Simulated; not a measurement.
# Sm6Sb2O6, r2SCAN: a self-consistent calculation at fixed positions

Program: an electronic-structure code (development build), plane waves with its own PAW datasets. The cell is strained, with displaced atoms. It was generated, and needn't be a real material.

## Input

Lengths are in Å, energies in eV and positions fractional. Keys for the starting density, mixing and convergence are left out.

```yaml
crystal:
  lattice:
    - [-0.063117, 4.071806, -0.21137]
    - [6.665636, -2.142416, -0.148689]
    - [-0.639937, 2.613589, -10.079181]
  atoms:
    - { symbol: Sm, position: [0.114464, 0.791216, 0.556338] }
    - { symbol: Sm, position: [0.893805, 0.209772, 0.44434] }
    - { symbol: Sm, position: [0.345234, 0.898826, 0.213395] }
    - { symbol: Sm, position: [0.644142, 0.09917, 0.797099] }
    - { symbol: Sm, position: [0.8522, 0.637507, 0.898923] }
    - { symbol: Sm, position: [0.120308, 0.35708, 0.098159] }
    - { symbol: Sb, position: [0.365521, 0.445297, 0.679535] }
    - { symbol: Sb, position: [0.612425, 0.554459, 0.314616] }
    - { symbol: O, position: [0.295528, 0.030645, 0.417511] }
    - { symbol: O, position: [0.697394, 0.968805, 0.592147] }
    - { symbol: O, position: [0.328802, 0.687432, 0.007541] }
    - { symbol: O, position: [0.658926, 0.322474, 0.984318] }
    - { symbol: O, position: [0.926708, 0.070391, 0.192424] }
    - { symbol: O, position: [0.071238, 0.931681, 0.800236] }
kpoints:
  mp_grid: { grid: [5, 3, 2], shift: [0.5, 0.5, 0.5] }
magnetization:
  spin_polarized: false
scf:
  occupations: { method: fermi_dirac }
  lower_state_search: standard
hamiltonian:
  pseudopotentials: { kind: paw }
  xc: r2scan
total_charge: 1
basis:
  ecutwfc: 500
```

## Result

- Free energy: -65964.1738 eV per cell, -4711.7267 eV per atom (its zero depends on the PAW datasets)
- Energy extrapolated to zero smearing: -65963.6597 eV per cell
- Valence electrons: 161
- k-points at the start of the run: 15
- Spin: not polarised

Electrons near each atom are the smooth valence density's integral over a sphere (radii in Å: Sm 1.40, Sb 1.40, O 0.95). The spheres may overlap, only waves up to 11 Å⁻¹ are summed, and the values aren't ionic charges.

| Atom | Electrons |
|---|---|
| Sm 1 | 13.72 |
| Sm 2 | 13.69 |
| Sm 3 | 13.72 |
| Sm 4 | 13.73 |
| Sm 5 | 13.81 |
| Sm 6 | 13.81 |
| Sb 7 | 13.18 |
| Sb 8 | 13.20 |
| O 9 | 5.77 |
| O 10 | 5.75 |
| O 11 | 5.67 |
| O 12 | 5.71 |
| O 13 | 5.71 |
| O 14 | 5.70 |

Long-wave Fourier components of the smooth valence density, as its integral over the cell times exp(-iG·r), in electrons:

| h k l | d, Å | Re | Im |
|---|---|---|---|
| 0 0 1 | 9.946 | -2.22 | 0.52 |
| 0 1 0 | 6.636 | 3.48 | -0.07 |
| 0 1 -1 | 5.572 | -12.2 | -0.62 |
| 0 1 1 | 5.469 | -17.5 | -0.42 |
| 0 0 2 | 4.973 | -3.65 | 0.71 |
| 0 1 -2 | 4.019 | -7.58 | -1.38 |
| 0 1 2 | 3.941 | -9.65 | -0.87 |
| 1 -1 1 | 3.915 | 2.38 | -0.68 |
| 1 0 1 | 3.847 | -9.28 | 2.10 |
| 1 -1 0 | 3.753 | -7.02 | 0.86 |
| 1 0 0 | 3.709 | 3.41 | -0.89 |
| 1 -1 2 | 3.542 | 13.0 | 0.21 |
| 1 0 2 | 3.478 | -8.85 | -2.39 |
| 0 2 0 | 3.318 | 9.43 | 0.44 |

This state isn't known to be the ground state.
